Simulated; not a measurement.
# Cu2Cr4O8, a composed functional: a self-consistent calculation at fixed positions

Program: an electronic-structure code (development build), plane waves with its own PAW datasets. The cell is strained, with displaced atoms. It was generated, and needn't be a real material.

## Input

Lengths are in Å, energies in eV and positions fractional. Keys for the starting density, mixing and convergence are left out.

```yaml
crystal:
  lattice:
    - [-3.084367, 2.942685, 3.900878]
    - [2.967321, -2.992897, 3.849091]
    - [3.127084, 3.035614, -3.939786]
  atoms:
    - { symbol: Cu, position: [0.646314, 0.361378, 0.268556] }
    - { symbol: Cu, position: [0.405724, 0.645328, 0.777984] }
    - { symbol: Cr, position: [0.031125, 0.022387, 0.041945] }
    - { symbol: Cr, position: [0.002055, 0.50707, 0.986709] }
    - { symbol: Cr, position: [0.521082, 0.993215, 0.499538] }
    - { symbol: Cr, position: [0.002877, 0.005994, 0.517509] }
    - { symbol: O, position: [0.786513, 0.248476, 0.521392] }
    - { symbol: O, position: [0.261257, 0.261926, 0.495917] }
    - { symbol: O, position: [0.217289, 0.235664, 0.952259] }
    - { symbol: O, position: [0.248795, 0.789934, 0.058264] }
    - { symbol: O, position: [0.224878, 0.765186, 0.491249] }
    - { symbol: O, position: [0.749598, 0.205747, 0.967487] }
    - { symbol: O, position: [0.770105, 0.71761, 0.029681] }
    - { symbol: O, position: [0.738552, 0.775868, 0.515051] }
kpoints:
  mp_grid: { grid: [4, 4, 4], shift: [0.5, 0.0, 0.0] }
magnetization:
  spin_polarized: false
scf:
  occupations: { method: fermi_dirac }
  lower_state_search: "off"
hamiltonian:
  pseudopotentials: { kind: paw }
  xc:
    exchange: { pbe: { weight: 1.0, kappa: 0.55, mu: 0.2124 } }
    correlation: pbe
basis:
  ecutwfc: 420
```

## Result

- Free energy: -31246.0712 eV per cell, -2231.8622 eV per atom (its zero depends on the PAW datasets)
- Energy extrapolated to zero smearing: -31245.7864 eV per cell
- Valence electrons: 142
- k-points at the start of the run: 32
- Spin: not polarised

Electrons near each atom are the smooth valence density's integral over a sphere (radii in Å: Cu 1.40, Cr 1.40, O 0.95). The spheres may overlap, only waves up to 11 Å⁻¹ are summed, and the values aren't ionic charges.

| Atom | Electrons |
|---|---|
| Cu 1 | 19.22 |
| Cu 2 | 19.40 |
| Cr 3 | 14.08 |
| Cr 4 | 14.32 |
| Cr 5 | 14.38 |
| Cr 6 | 14.34 |
| O 7 | 5.80 |
| O 8 | 5.68 |
| O 9 | 5.72 |
| O 10 | 5.80 |
| O 11 | 5.67 |
| O 12 | 5.67 |
| O 13 | 5.73 |
| O 14 | 5.72 |

Long-wave Fourier components of the smooth valence density, as its integral over the cell times exp(-iG·r), in electrons:

| h k l | d, Å | Re | Im |
|---|---|---|---|
| 1 0 -1 | 4.860 | 1.82 | -2.15 |
| 0 1 -1 | 4.762 | -2.49 | 4.41 |
| 0 1 0 | 4.721 | 5.06 | -0.76 |
| 1 0 0 | 4.704 | 1.90 | 2.90 |
| 0 0 1 | 4.296 | -0.12 | -0.40 |
| 1 -1 0 | 4.237 | -2.11 | 1.69 |
| 1 1 -1 | 3.873 | -3.28 | -1.45 |
| 1 -1 -1 | 3.046 | 30.1 | -3.31 |
| 1 -1 1 | 2.989 | -29.6 | 2.86 |
| 1 1 -2 | 2.921 | -28.2 | 4.44 |
| 2 0 -1 | 2.876 | 28.1 | -6.41 |
| 0 2 -1 | 2.842 | -27.0 | -10.6 |
| 1 1 0 | 2.835 | 26.9 | -8.38 |
| 1 0 -2 | 2.601 | 34.8 | 7.29 |

This state isn't known to be the ground state.
